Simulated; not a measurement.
# O8Al4Ca2, a composed functional: a self-consistent calculation at fixed positions

Program: an electronic-structure code (development build), plane waves with its own PAW datasets. The cell matches entry 1528679 of the Crystallography Open Database, at 1.018 times its volume per atom.

## Input

Lengths are in Å, energies in eV and positions fractional. Keys for the starting density, mixing and convergence are left out.

```yaml
crystal:
  lattice:
    - [5.590095, 0.0, 0.0]
    - [0.0, 3.78579, 0.0]
    - [-1.398369, 0.0, 6.960222]
  atoms:
    - { symbol: O, position: [0.6377, 0.25, 0.0746] }
    - { symbol: O, position: [0.3623, 0.75, 0.9254] }
    - { symbol: O, position: [0.1361, 0.25, 0.0713] }
    - { symbol: O, position: [0.8639, 0.75, 0.9287] }
    - { symbol: Al, position: [0.3434, 0.25, 0.8882] }
    - { symbol: Al, position: [0.6566, 0.75, 0.1118] }
    - { symbol: Ca, position: [0.7309, 0.25, 0.4273] }
    - { symbol: Ca, position: [0.2691, 0.75, 0.5727] }
    - { symbol: O, position: [0.5472, 0.25, 0.6968] }
    - { symbol: O, position: [0.4528, 0.75, 0.3032] }
    - { symbol: O, position: [0.0612, 0.25, 0.6934] }
    - { symbol: O, position: [0.9388, 0.75, 0.3066] }
    - { symbol: Al, position: [0.8454, 0.25, 0.871] }
    - { symbol: Al, position: [0.1546, 0.75, 0.129] }
kpoints:
  mp_grid: { grid: [4, 5, 3], shift: [0.0, 0.0, 0.5] }
magnetization:
  spin_polarized: false
scf:
  occupations: { method: fermi_dirac, width: 0.0288 }
  lower_state_search: "off"
hamiltonian:
  pseudopotentials: { kind: paw }
  xc: { exchange: { b88: 0.88, pbe: 0.12 }, correlation: pbe }
basis:
  ecutwfc: 420
```

## Result

- Free energy: -10371.2252 eV per cell, -740.8018 eV per atom (its zero depends on the PAW datasets)
- Energy extrapolated to zero smearing: -10371.2252 eV per cell
- Valence electrons: 80
- k-points at the start of the run: 21
- Spin: not polarised

Electrons near each atom are the smooth valence density's integral over a sphere (radii in Å: O 0.95, Al 1.40, Ca 1.40). The spheres may overlap, only waves up to 11 Å⁻¹ are summed, and the values aren't ionic charges.

| Atom | Electrons |
|---|---|
| O 1 | 5.91 |
| O 2 | 5.91 |
| O 3 | 5.90 |
| O 4 | 5.90 |
| Al 5 | 4.01 |
| Al 6 | 4.01 |
| Ca 7 | 8.60 |
| Ca 8 | 8.60 |
| O 9 | 5.79 |
| O 10 | 5.79 |
| O 11 | 5.80 |
| O 12 | 5.80 |
| Al 13 | 3.67 |
| Al 14 | 3.67 |

Long-wave Fourier components of the smooth valence density, as the integral over the cell of the density times exp(-iG·r), in electrons:

| h k l | d, Å | Re | Im |
|---|---|---|---|
| 0 0 1 | 6.960 | 3.54 | 0.00 |
| 1 0 0 | 5.481 | -2.12 | 0.00 |
| 1 0 -1 | 4.789 | -5.90 | 0.00 |
| 1 0 1 | 3.945 | 8.34 | 0.00 |
| 0 0 2 | 3.480 | 4.49 | 0.00 |
| 0 1 1 | 3.326 | 6.14 | 0.00 |
| 0 1 -1 | 3.326 | -6.14 | 0.00 |
| 1 0 -2 | 3.241 | 9.59 | 0.00 |
| 1 1 0 | 3.115 | 10.9 | 0.00 |
| 1 -1 0 | 3.115 | -10.9 | 0.00 |
| 1 1 -1 | 2.970 | -10.3 | 0.00 |
| 1 -1 -1 | 2.970 | 10.3 | 0.00 |
| 2 0 -1 | 2.740 | 1.08 | 0.00 |
| 2 0 0 | 2.740 | 0.28 | 0.00 |

This state isn't known to be the ground state.
